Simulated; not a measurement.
# Li2H8B2, r2SCAN: a self-consistent calculation at fixed positions

Program: an electronic-structure code (development build), plane waves with its own PAW datasets. The cell is a crystal's, with a point defect. It was generated, and needn't be a real material.

## Input

Lengths are in Å, energies in eV and positions fractional. Keys for the starting density, mixing and convergence are left out.

```yaml
crystal:
  lattice:
    - [2.283032, 3.796743, 0.051556]
    - [-2.150794, 3.720395, 0.048544]
    - [0.004903, 0.094077, 7.066313]
  atoms:
    - { symbol: Li, position: [0.329355, 0.337273, 0.000934] }
    - { symbol: Li, position: [0.661125, 0.667354, 0.498999] }
    - { symbol: H, position: [0.335694, 0.331404, 0.572536] }
    - { symbol: B, position: [0.667922, 0.667332, 0.067671] }
    - { symbol: B, position: [0.335361, 0.337814, 0.415539] }
    - { symbol: H, position: [0.672955, 0.671752, 0.916375] }
    - { symbol: H, position: [0.198644, 0.213838, 0.627531] }
    - { symbol: H, position: [0.80204, 0.399256, 0.123897] }
    - { symbol: H, position: [0.593517, 0.204222, 0.626656] }
    - { symbol: H, position: [0.799739, 0.794751, 0.128453] }
    - { symbol: H, position: [0.196091, 0.601387, 0.626712] }
    - { symbol: H, position: [0.406256, 0.7944, 0.129688] }
kpoints:
  mp_grid: { grid: [5, 5, 3], shift: [0.5, 0.0, 0.5] }
magnetization:
  spin_polarized: false
scf:
  occupations: { method: fermi_dirac, width: 0.1038 }
  lower_state_search: "off"
hamiltonian:
  pseudopotentials: { kind: paw }
  xc: r2scan
basis:
  ecutwfc: 500
```

## Result

- Free energy: -844.1513 eV per cell, -70.3459 eV per atom (its zero depends on the PAW datasets)
- Energy extrapolated to zero smearing: -844.1513 eV per cell
- Valence electrons: 20
- k-points at the start of the run: 38
- Spin: not polarised

Electrons near each atom are the smooth valence density's integral over a sphere (radii in Å: Li 1.40, H 0.66, B 1.15). The spheres may overlap, only waves up to 11 Å⁻¹ are summed, and the values aren't ionic charges.

| Atom | Electrons |
|---|---|
| Li 1 | 2.30 |
| Li 2 | 2.41 |
| H 3 | 0.92 |
| B 4 | 4.27 |
| B 5 | 2.60 |
| H 6 | 0.89 |
| H 7 | 0.63 |
| H 8 | 0.88 |
| H 9 | 0.61 |
| H 10 | 0.88 |
| H 11 | 0.61 |
| H 12 | 0.86 |

Long-wave Fourier components of the smooth valence density, as its integral over the cell times exp(-iG·r), in electrons:

| h k l | d, Å | Re | Im |
|---|---|---|---|
| 0 0 1 | 7.064 | 0.20 | -1.73 |
| 1 0 0 | 3.877 | -4.99 | 0.36 |
| 0 1 0 | 3.760 | -5.02 | 0.46 |
| 1 1 0 | 3.756 | -4.85 | -0.30 |
| 0 0 2 | 3.532 | 6.79 | -4.49 |
| 1 0 1 | 3.419 | 1.20 | 2.44 |
| 1 0 -1 | 3.378 | -1.26 | 1.41 |
| 1 1 1 | 3.353 | -1.61 | -1.41 |
| 0 1 1 | 3.337 | 1.05 | 2.23 |
| 0 1 -1 | 3.302 | -1.42 | 1.31 |
| 1 1 -1 | 3.280 | 0.88 | -2.13 |
| 1 0 2 | 2.630 | -1.94 | 0.50 |
| 1 1 2 | 2.608 | -3.26 | 0.02 |
| 1 0 -2 | 2.592 | -3.29 | 0.00 |

This state isn't known to be the ground state.
